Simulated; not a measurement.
# Ca4Cd8, PBE: a self-consistent calculation at fixed positions

Program: an electronic-structure code (development build), plane waves with its own PAW datasets. The cell is a known structure type with other elements put in, then strained and with its atoms displaced. It was generated, and needn't be a real material.

## Input

Lengths are in Å, energies in eV and positions fractional. Keys for the starting density, mixing and convergence are left out.

```yaml
crystal:
  lattice:
    - [2.771685, 5.240119, 0.075346]
    - [-3.168851, 5.469423, 0.077987]
    - [-0.004348, 0.145769, 10.242415]
  atoms:
    - { symbol: Ca, position: [0.359546, 0.284516, 0.095337] }
    - { symbol: Ca, position: [0.64052, 0.686934, 0.569307] }
    - { symbol: Ca, position: [0.359268, 0.323644, 0.44319] }
    - { symbol: Ca, position: [0.690669, 0.655882, 0.940835] }
    - { symbol: Cd, position: [0.967116, 0.018513, 0.990656] }
    - { symbol: Cd, position: [0.025331, 0.970827, 0.491429] }
    - { symbol: Cd, position: [0.307785, 0.867466, 0.227968] }
    - { symbol: Cd, position: [0.149475, 0.176024, 0.761415] }
    - { symbol: Cd, position: [0.817166, 0.419773, 0.253715] }
    - { symbol: Cd, position: [0.659666, 0.210217, 0.791395] }
    - { symbol: Cd, position: [0.79972, 0.912196, 0.251477] }
    - { symbol: Cd, position: [0.157133, 0.677364, 0.762784] }
kpoints:
  mp_grid: { grid: [4, 4, 2], shift: [0.0, 0.5, 0.0] }
magnetization:
  spin_polarized: false
scf:
  occupations: { method: fermi_dirac }
  lower_state_search: "off"
hamiltonian:
  pseudopotentials: { kind: paw }
  xc: pbe
basis:
  ecutwfc: 420
```

## Result

- Free energy: -73305.5931 eV per cell, -6108.7994 eV per atom (its zero depends on the PAW datasets)
- Energy extrapolated to zero smearing: -73305.4787 eV per cell
- Valence electrons: 200
- k-points at the start of the run: 16
- Spin: not polarised

Electrons near each atom are the smooth valence density's integral over a sphere (radii in Å: Ca 1.40, Cd 1.40). The spheres may overlap, only waves up to 11 Å⁻¹ are summed, and the values aren't ionic charges.

| Atom | Electrons |
|---|---|
| Ca 1 | 8.43 |
| Ca 2 | 8.34 |
| Ca 3 | 8.35 |
| Ca 4 | 8.37 |
| Cd 5 | 18.83 |
| Cd 6 | 18.70 |
| Cd 7 | 18.76 |
| Cd 8 | 18.73 |
| Cd 9 | 18.73 |
| Cd 10 | 18.81 |
| Cd 11 | 18.79 |
| Cd 12 | 18.72 |

Long-wave Fourier components of the smooth valence density, as its integral over the cell times exp(-iG·r), in electrons:

| h k l | d, Å | Re | Im |
|---|---|---|---|
| 0 0 1 | 10.239 | 9.09 | -1.68 |
| 0 1 0 | 5.358 | 37.5 | -3.03 |
| 1 1 0 | 5.341 | 36.4 | -1.79 |
| 0 0 2 | 5.120 | -46.4 | 11.2 |
| 1 0 0 | 5.025 | 32.7 | 4.26 |
| 1 1 1 | 4.792 | -13.7 | 9.05 |
| 0 1 1 | 4.774 | 20.8 | -14.8 |
| 0 1 -1 | 4.721 | -13.8 | -0.24 |
| 1 1 -1 | 4.681 | 18.2 | -6.47 |
| 1 0 1 | 4.536 | 19.0 | 12.4 |
| 1 0 -1 | 4.486 | -18.6 | 1.19 |
| 1 1 2 | 3.750 | -0.95 | 13.5 |
| 0 1 2 | 3.727 | 19.3 | 4.30 |
| 0 1 -2 | 3.677 | 1.05 | 2.66 |

This state isn't known to be the ground state.
